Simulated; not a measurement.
# Sb8Tm4, PBE +U: a self-consistent calculation at fixed positions

Program: an electronic-structure code (development build), plane waves with its own PAW datasets. The cell is a known structure type with other elements put in, at an estimated volume. It was generated, and needn't be a real material.

## Input

Lengths are in Å, energies in eV and positions fractional. Keys for the starting density, mixing and convergence are left out.

```yaml
crystal:
  lattice:
    - [4.31284489, 0.0, 0.0]
    - [0.0, 8.62568979, 0.0]
    - [0.0, 0.0, 9.08739115]
  atoms:
    - { symbol: Sb, position: [0.0, 0.0, 0.0] }
    - { symbol: Sb, position: [0.0, 0.5, 0.0] }
    - { symbol: Sb, position: [0.5, 0.25, 0.0] }
    - { symbol: Sb, position: [0.5, 0.75, 0.0] }
    - { symbol: Tm, position: [0.0, 0.25, 0.275], spin: 2.0 }
    - { symbol: Tm, position: [0.0, 0.75, 0.275], spin: -2.0 }
    - { symbol: Tm, position: [0.5, 0.0, 0.725], spin: 2.0 }
    - { symbol: Tm, position: [0.5, 0.5, 0.725], spin: -2.0 }
    - { symbol: Sb, position: [0.0, 0.25, 0.637] }
    - { symbol: Sb, position: [0.0, 0.75, 0.637] }
    - { symbol: Sb, position: [0.5, 0.0, 0.363] }
    - { symbol: Sb, position: [0.5, 0.5, 0.363] }
kpoints:
  mp_grid: { grid: [4, 2, 2], shift: [0.0, 0.0, 0.0] }
magnetization:
  spin_polarized: true
scf:
  occupations: { method: fermi_dirac }
hamiltonian:
  pseudopotentials: { kind: paw }
  xc: pbe
  hubbard:
    projectors: all-electron-ortho-atomic
    sites: [{ species: Tm, l: f, u: 3.38, j: 0.93 }]
basis:
  ecutwfc: 420
```

## Result

- Free energy: -103527.8334 eV per cell, -8627.3195 eV per atom (its zero depends on the PAW datasets)
- Energy extrapolated to zero smearing: -103527.5530 eV per cell
- Valence electrons: 212
- k-points at the start of the run: 12 (the crystal's symmetry wasn't imposed)
- Spin: collinear

Electrons near each atom are the smooth valence density's integral over a sphere (radii in Å: Sb 1.40, Tm 1.40). The spheres may overlap, only waves up to 11 Å⁻¹ are summed, and the values aren't ionic charges. The spin moments are the program's own, from other spheres that don't overlap.

| Atom | Electrons | Spin moment, μB |
|---|---|---|
| Sb 1 | 13.11 | 0.00 |
| Sb 2 | 13.11 | 0.00 |
| Sb 3 | 13.11 | 0.00 |
| Sb 4 | 13.11 | 0.00 |
| Tm 5 | 20.76 | 1.57 |
| Tm 6 | 20.76 | -1.57 |
| Tm 7 | 20.76 | 1.57 |
| Tm 8 | 20.76 | -1.57 |
| Sb 9 | 13.10 | 0.01 |
| Sb 10 | 13.10 | -0.01 |
| Sb 11 | 13.10 | 0.01 |
| Sb 12 | 13.10 | -0.01 |

Long-wave Fourier components of the smooth valence density, as the integral over the cell of the density times exp(-iG·r), in electrons:

| h k l | d, Å | Re | Im |
|---|---|---|---|
| 0 0 1 | 9.087 | 5.71 | 0.00 |
| 0 0 2 | 4.544 | -32.7 | 0.00 |
| 0 2 1 | 3.896 | 0.00 | 37.9 |
| 0 2 -1 | 3.896 | 0.00 | -37.9 |
| 1 0 1 | 3.896 | 0.00 | -37.9 |
| 1 0 -1 | 3.896 | 0.00 | 37.9 |
| 0 2 2 | 3.128 | 0.00 | 16.6 |
| 0 2 -2 | 3.128 | 0.00 | -16.6 |
| 1 0 2 | 3.128 | 0.00 | -16.6 |
| 1 0 -2 | 3.128 | 0.00 | 16.6 |
| 1 2 0 | 3.050 | -62.9 | 0.00 |
| 1 -2 0 | 3.050 | -62.9 | 0.00 |
| 0 0 3 | 3.029 | 94.4 | 0.00 |
| 1 2 1 | 2.891 | 66.1 | 0.00 |

This state isn't known to be the ground state. An open f shell has many self-consistent states, and a run often ends in a higher one.
